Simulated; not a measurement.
# O2Dy2Se, r2SCAN: a self-consistent calculation at fixed positions

Program: an electronic-structure code (development build), plane waves with its own PAW datasets. The cell is a known structure type with other elements put in, at an estimated volume. It was generated, and needn't be a real material.

## Input

Lengths are in Å, energies in eV and positions fractional. Keys for the starting density, mixing and convergence are left out.

```yaml
crystal:
  lattice:
    - [3.813644, 0.0, 0.0]
    - [-1.906822, 3.302714, 0.0]
    - [0.0, 0.0, 6.781488]
  atoms:
    - { symbol: O, position: [0.3333, 0.6667, 0.62] }
    - { symbol: O, position: [0.6667, 0.3333, 0.38] }
    - { symbol: Dy, position: [0.3333, 0.6667, 0.29] }
    - { symbol: Dy, position: [0.6667, 0.3333, 0.71] }
    - { symbol: Se, position: [0.0, 0.0, 0.0] }
kpoints:
  mp_grid: { grid: [5, 5, 3], shift: [0.0, 0.0, 0.5] }
magnetization:
  spin_polarized: false
scf:
  occupations: { method: fermi_dirac }
  lower_state_search: standard
hamiltonian:
  pseudopotentials: { kind: paw }
  xc: r2scan
basis:
  ecutwfc: 500
```

## Result

- Free energy: -27852.8641 eV per cell, -5570.5728 eV per atom (its zero depends on the PAW datasets)
- Energy extrapolated to zero smearing: -27852.6212 eV per cell
- Valence electrons: 68
- k-points at the start of the run: 38 (the crystal's symmetry wasn't imposed)
- Spin: not polarised

Electrons near each atom are the smooth valence density's integral over a sphere (radii in Å: O 0.95, Dy 1.40, Se 1.40). The spheres may overlap, only waves up to 11 Å⁻¹ are summed, and the values aren't ionic charges.

| Atom | Electrons |
|---|---|
| O 1 | 5.75 |
| O 2 | 5.75 |
| Dy 3 | 17.91 |
| Dy 4 | 17.91 |
| Se 5 | 15.25 |

Long-wave Fourier components of the smooth valence density, as its integral over the cell times exp(-iG·r), in electrons:

| h k l | d, Å | Re | Im |
|---|---|---|---|
| 0 0 1 | 6.782 | -2.44 | 0.00 |
| 0 0 2 | 3.391 | -11.4 | 0.00 |
| 0 1 0 | 3.303 | -6.68 | 0.00 |
| 1 0 0 | 3.303 | -6.68 | 0.00 |
| 1 -1 0 | 3.303 | -6.69 | 0.00 |
| 0 1 1 | 2.969 | 32.9 | 0.00 |
| 0 1 -1 | 2.969 | 1.80 | 0.01 |
| 1 0 1 | 2.969 | 1.80 | 0.00 |
| 1 0 -1 | 2.969 | 32.9 | 0.00 |
| 1 -1 1 | 2.969 | 32.9 | 0.00 |
| 1 -1 -1 | 2.969 | 1.82 | 0.00 |
| 0 1 2 | 2.366 | 15.7 | 0.00 |
| 0 1 -2 | 2.366 | 20.1 | 0.00 |
| 1 0 2 | 2.366 | 20.1 | 0.00 |

This state isn't known to be the ground state.
